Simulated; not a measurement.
# Hg2S6Ta2, PBEsol: a self-consistent calculation at fixed positions

Program: an electronic-structure code (development build), plane waves with its own PAW datasets. The cell is a slab in vacuum. It was generated, and needn't be a real material.

## Input

Lengths are in Å, energies in eV and positions fractional. Keys for the starting density, mixing and convergence are left out.

```yaml
crystal:
  lattice:
    - [3.436032, 0.0, 0.0]
    - [1.33448, 7.285005, 0.0]
    - [0.0, 0.0, 18.016969]
  atoms:
    - { symbol: Hg, position: [0.004288, 0.000197, 0.289044] }
    - { symbol: Hg, position: [0.012193, 0.99055, 0.068193] }
    - { symbol: S, position: [0.912651, 0.213747, 0.414927] }
    - { symbol: S, position: [0.127835, 0.779177, 0.190056] }
    - { symbol: S, position: [0.681603, 0.638963, 0.328653] }
    - { symbol: S, position: [0.3244, 0.343393, 0.106181] }
    - { symbol: Ta, position: [0.284983, 0.459703, 0.403428] }
    - { symbol: Ta, position: [0.746578, 0.528449, 0.185276] }
    - { symbol: S, position: [0.681366, 0.661293, 0.038083] }
    - { symbol: S, position: [0.336826, 0.32502, 0.26264] }
kpoints:
  mp_grid: { grid: [5, 3, 1], shift: [0.5, 0.0, 0.0] }
magnetization:
  spin_polarized: false
scf:
  occupations: { method: gaussian, width: 0.0183 }
  lower_state_search: "off"
hamiltonian:
  pseudopotentials: { kind: paw }
  xc: pbesol
basis:
  ecutwfc: 420
```

## Result

- Free energy: -52259.7150 eV per cell, -5225.9715 eV per atom (its zero depends on the PAW datasets)
- Energy extrapolated to zero smearing: -52259.7139 eV per cell
- Valence electrons: 102
- k-points at the start of the run: 8
- Spin: not polarised

Electrons near each atom are the smooth valence density's integral over a sphere (radii in Å: Hg 1.40, S 1.32, Ta 1.40). The spheres may overlap, only waves up to 11 Å⁻¹ are summed, and the values aren't ionic charges.

| Atom | Electrons |
|---|---|
| Hg 1 | 18.54 |
| Hg 2 | 18.41 |
| S 3 | 5.29 |
| S 4 | 5.45 |
| S 5 | 5.34 |
| S 6 | 5.16 |
| Ta 7 | 11.03 |
| Ta 8 | 11.03 |
| S 9 | 4.92 |
| S 10 | 5.25 |

Long-wave Fourier components of the smooth valence density, as its integral over the cell times exp(-iG·r), in electrons:

| h k l | d, Å | Re | Im |
|---|---|---|---|
| 0 0 1 | 18.017 | 12.0 | -70.6 |
| 0 0 2 | 9.008 | -11.9 | -4.17 |
| 0 1 0 | 7.285 | 5.18 | -0.33 |
| 0 1 1 | 6.754 | 12.6 | 6.91 |
| 0 1 -1 | 6.754 | 12.5 | 12.3 |
| 0 0 3 | 6.006 | 12.9 | -15.7 |
| 0 1 2 | 5.665 | 7.96 | -8.09 |
| 0 1 -2 | 5.665 | -7.02 | 3.44 |
| 0 1 3 | 4.634 | 11.7 | 3.71 |
| 0 1 -3 | 4.634 | 22.4 | -2.17 |
| 0 0 4 | 4.504 | -2.06 | -16.6 |
| 0 1 4 | 3.831 | 15.2 | -29.9 |
| 0 1 -4 | 3.831 | 9.40 | 37.3 |
| 0 2 0 | 3.643 | 31.0 | 2.07 |

This state isn't known to be the ground state.
